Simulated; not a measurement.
# Zn4O4H4F3Pb, r2SCAN: a self-consistent calculation at fixed positions

Program: an electronic-structure code (development build), plane waves with its own PAW datasets. The cell is a crystal's, with a point defect. It was generated, and needn't be a real material.

## Input

Lengths are in Å, energies in eV and positions fractional. Keys for the starting density, mixing and convergence are left out.

```yaml
crystal:
  lattice:
    - [10.74729, 0.156626, -0.183767]
    - [0.047663, 3.224588, -0.051937]
    - [-0.084741, -0.078703, 4.994552]
  atoms:
    - { symbol: Zn, position: [0.132901, 0.739039, 0.531414] }
    - { symbol: Zn, position: [0.35897, 0.242116, 0.04407] }
    - { symbol: Zn, position: [0.640609, 0.732079, 0.968169] }
    - { symbol: Zn, position: [0.862992, 0.265916, 0.475069] }
    - { symbol: O, position: [0.446069, 0.723449, 0.794867] }
    - { symbol: O, position: [0.046394, 0.255654, 0.285076] }
    - { symbol: O, position: [0.948257, 0.766041, 0.711609] }
    - { symbol: O, position: [0.550476, 0.273478, 0.231255] }
    - { symbol: H, position: [0.928176, 0.682227, 0.926036] }
    - { symbol: H, position: [0.55735, 0.238102, 0.413308] }
    - { symbol: H, position: [0.45418, 0.7853, 0.62404] }
    - { symbol: H, position: [0.067739, 0.274634, 0.089351] }
    - { symbol: F, position: [0.214575, 0.255333, 0.761377] }
    - { symbol: F, position: [0.284725, 0.759595, 0.272413] }
    - { symbol: F, position: [0.712759, 0.244996, 0.719123] }
    - { symbol: Pb, position: [0.792013, 0.772694, 0.245628] }
kpoints:
  mp_grid: { grid: [2, 6, 4], shift: [0.5, 0.0, 0.5] }
magnetization:
  spin_polarized: false
scf:
  occupations: { method: methfessel_paxton, width: 0.0532 }
  lower_state_search: "off"
hamiltonian:
  pseudopotentials: { kind: paw }
  xc: r2scan
basis:
  ecutwfc: 500
```

## Result

- Free energy: -29985.7634 eV per cell, -1874.1102 eV per atom (its zero depends on the PAW datasets)
- Energy extrapolated to zero smearing: -29985.7630 eV per cell
- Valence electrons: 111
- k-points at the start of the run: 24
- Spin: not polarised

Electrons near each atom are the smooth valence density's integral over a sphere (radii in Å: Zn 1.40, O 0.95, H 0.66, F 0.96, Pb 1.40). The spheres may overlap, only waves up to 11 Å⁻¹ are summed, and the values aren't ionic charges.

| Atom | Electrons |
|---|---|
| Zn 1 | 11.09 |
| Zn 2 | 11.04 |
| Zn 3 | 11.68 |
| Zn 4 | 12.48 |
| O 5 | 5.89 |
| O 6 | 5.80 |
| O 7 | 5.69 |
| O 8 | 5.85 |
| H 9 | 0.74 |
| H 10 | 1.19 |
| H 11 | 1.28 |
| H 12 | 0.93 |
| F 13 | 6.73 |
| F 14 | 6.72 |
| F 15 | 6.74 |
| Pb 16 | 12.96 |

Long-wave Fourier components of the smooth valence density, as its integral over the cell times exp(-iG·r), in electrons:

| h k l | d, Å | Re | Im |
|---|---|---|---|
| 1 0 0 | 10.739 | 2.49 | 6.35 |
| 2 0 0 | 5.370 | -14.0 | 3.06 |
| 0 0 1 | 4.990 | -1.82 | -5.07 |
| 1 0 -1 | 4.585 | -30.1 | -0.15 |
| 1 0 1 | 4.469 | -23.4 | -1.66 |
| 2 0 -1 | 3.718 | -7.66 | -2.08 |
| 2 0 1 | 3.596 | 6.55 | 2.50 |
| 3 0 0 | 3.580 | -1.47 | -1.88 |
| 0 1 0 | 3.222 | -1.87 | 2.15 |
| 1 1 0 | 3.111 | -1.52 | 0.93 |
| 1 -1 0 | 3.062 | 2.98 | -1.00 |
| 3 0 -1 | 2.956 | 25.7 | -1.18 |
| 3 0 1 | 2.864 | 23.8 | 1.13 |
| 2 1 0 | 2.799 | 8.28 | 0.80 |

This state isn't known to be the ground state.
